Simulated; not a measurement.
# SrB6, r2SCAN: a self-consistent calculation at fixed positions

Program: an electronic-structure code (development build), plane waves with its own PAW datasets. The cell is strained, with displaced atoms. It was generated, and needn't be a real material.

## Input

Lengths are in Å, energies in eV and positions fractional. Keys for the starting density, mixing and convergence are left out.

```yaml
crystal:
  lattice:
    - [4.215581, -0.155366, -0.130367]
    - [-0.155366, 4.262815, -0.068612]
    - [-0.130367, -0.068612, 4.165486]
  atoms:
    - { symbol: Sr, position: [0.999016, 0.992001, 0.999569] }
    - { symbol: B, position: [0.504714, 0.501109, 0.199097] }
    - { symbol: B, position: [0.496328, 0.497122, 0.795253] }
    - { symbol: B, position: [0.199623, 0.50079, 0.503071] }
    - { symbol: B, position: [0.791233, 0.500528, 0.503187] }
    - { symbol: B, position: [0.506924, 0.206855, 0.493871] }
    - { symbol: B, position: [0.492197, 0.786013, 0.499659] }
kpoints:
  mp_grid: { grid: [4, 4, 4], shift: [0.0, 0.0, 0.5] }
magnetization:
  spin_polarized: false
scf:
  occupations: { method: fermi_dirac, width: 0.0608 }
  lower_state_search: "off"
hamiltonian:
  pseudopotentials: { kind: paw }
  xc: r2scan
basis:
  ecutwfc: 500
```

## Result

- Free energy: -4497.6636 eV per cell, -642.5234 eV per atom (its zero depends on the PAW datasets)
- Energy extrapolated to zero smearing: -4497.6634 eV per cell
- Valence electrons: 28
- k-points at the start of the run: 32
- Spin: not polarised

Electrons near each atom are the smooth valence density's integral over a sphere (radii in Å: Sr 1.40, B 1.15). The spheres may overlap, only waves up to 11 Å⁻¹ are summed, and the values aren't ionic charges.

| Atom | Electrons |
|---|---|
| Sr 1 | 8.04 |
| B 2 | 3.55 |
| B 3 | 3.60 |
| B 4 | 3.51 |
| B 5 | 3.59 |
| B 6 | 3.46 |
| B 7 | 3.52 |

Long-wave Fourier components of the smooth valence density, as its integral over the cell times exp(-iG·r), in electrons:

| h k l | d, Å | Re | Im |
|---|---|---|---|
| 0 1 0 | 4.252 | -0.94 | 0.35 |
| 1 0 0 | 4.201 | -0.75 | 0.08 |
| 0 0 1 | 4.157 | -0.67 | 0.04 |
| 1 -1 0 | 3.107 | 6.12 | -0.26 |
| 1 0 -1 | 3.054 | 5.86 | -0.06 |
| 0 1 -1 | 3.028 | 5.99 | 0.28 |
| 0 1 1 | 2.921 | 5.66 | 0.10 |
| 1 1 0 | 2.882 | 5.72 | 0.21 |
| 1 0 1 | 2.865 | 5.46 | 0.08 |
| 1 -1 -1 | 2.514 | 5.67 | -0.18 |
| 1 -1 1 | 2.464 | 5.30 | -0.12 |
| 1 1 -1 | 2.449 | 5.14 | 0.21 |
| 1 1 1 | 2.296 | 4.36 | 0.23 |
| 0 2 0 | 2.126 | 4.08 | 0.20 |

This state isn't known to be the ground state.
